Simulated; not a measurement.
# Sb4Cu2Gd2, a composed functional: a self-consistent calculation at fixed positions

Program: an electronic-structure code (development build), plane waves with its own PAW datasets. The cell is a known structure type with other elements put in, at an estimated volume. It was generated, and needn't be a real material.

## Input

Lengths are in Å, energies in eV and positions fractional. Keys for the starting density, mixing and convergence are left out.

```yaml
crystal:
  lattice:
    - [4.112978, 0.0, 0.0]
    - [0.0, 4.112978, 0.0]
    - [0.0, 0.0, 10.436274]
  atoms:
    - { symbol: Sb, position: [0.25, 0.25, 0.6581] }
    - { symbol: Sb, position: [0.75, 0.75, 0.3419] }
    - { symbol: Cu, position: [0.75, 0.25, 0.5] }
    - { symbol: Cu, position: [0.25, 0.75, 0.5] }
    - { symbol: Gd, position: [0.25, 0.25, 0.23844] }
    - { symbol: Gd, position: [0.75, 0.75, 0.76156] }
    - { symbol: Sb, position: [0.75, 0.25, 0.0] }
    - { symbol: Sb, position: [0.25, 0.75, 0.0] }
kpoints:
  mp_grid: { grid: [5, 5, 2], shift: [0.5, 0.5, 0.5] }
magnetization:
  spin_polarized: false
scf:
  occupations: { method: fermi_dirac }
  lower_state_search: "off"
hamiltonian:
  pseudopotentials: { kind: paw }
  xc:
    exchange: { pbe: { weight: 1.0, kappa: 0.969, mu: 0.205 } }
    correlation: lda
basis:
  ecutwfc: 420
```

## Result

- Free energy: -58208.8229 eV per cell, -7276.1029 eV per atom (its zero depends on the PAW datasets)
- Energy extrapolated to zero smearing: -58208.2557 eV per cell
- Valence electrons: 134
- k-points at the start of the run: 6
- Spin: not polarised

Electrons near each atom are the smooth valence density's integral over a sphere (radii in Å: Sb 1.40, Cu 1.40, Gd 1.40). The spheres may overlap, only waves up to 11 Å⁻¹ are summed, and the values aren't ionic charges.

| Atom | Electrons |
|---|---|
| Sb 1 | 13.42 |
| Sb 2 | 13.42 |
| Cu 3 | 18.57 |
| Cu 4 | 18.57 |
| Gd 5 | 15.94 |
| Gd 6 | 15.94 |
| Sb 7 | 13.32 |
| Sb 8 | 13.32 |

Long-wave Fourier components of the smooth valence density, as its integral over the cell times exp(-iG·r), in electrons:

| h k l | d, Å | Re | Im |
|---|---|---|---|
| 0 0 1 | 10.436 | -21.7 | 0.00 |
| 0 0 2 | 5.218 | 20.1 | 0.00 |
| 0 1 1 | 3.826 | -7.23 | 0.00 |
| 0 1 -1 | 3.826 | 7.23 | 0.00 |
| 1 0 1 | 3.826 | -7.23 | 0.00 |
| 1 0 -1 | 3.826 | 7.23 | 0.00 |
| 0 0 3 | 3.479 | 3.40 | 0.00 |
| 0 1 2 | 3.230 | -20.6 | 0.00 |
| 0 1 -2 | 3.230 | 20.6 | 0.00 |
| 1 0 2 | 3.230 | -20.6 | 0.00 |
| 1 0 -2 | 3.230 | 20.6 | 0.00 |
| 1 1 0 | 2.908 | 8.39 | 0.00 |
| 1 -1 0 | 2.908 | -8.39 | 0.00 |
| 1 1 1 | 2.802 | -3.68 | 0.00 |

A later search on this cell and these settings reached a state 13 meV per atom lower, so the state above isn't the ground state.
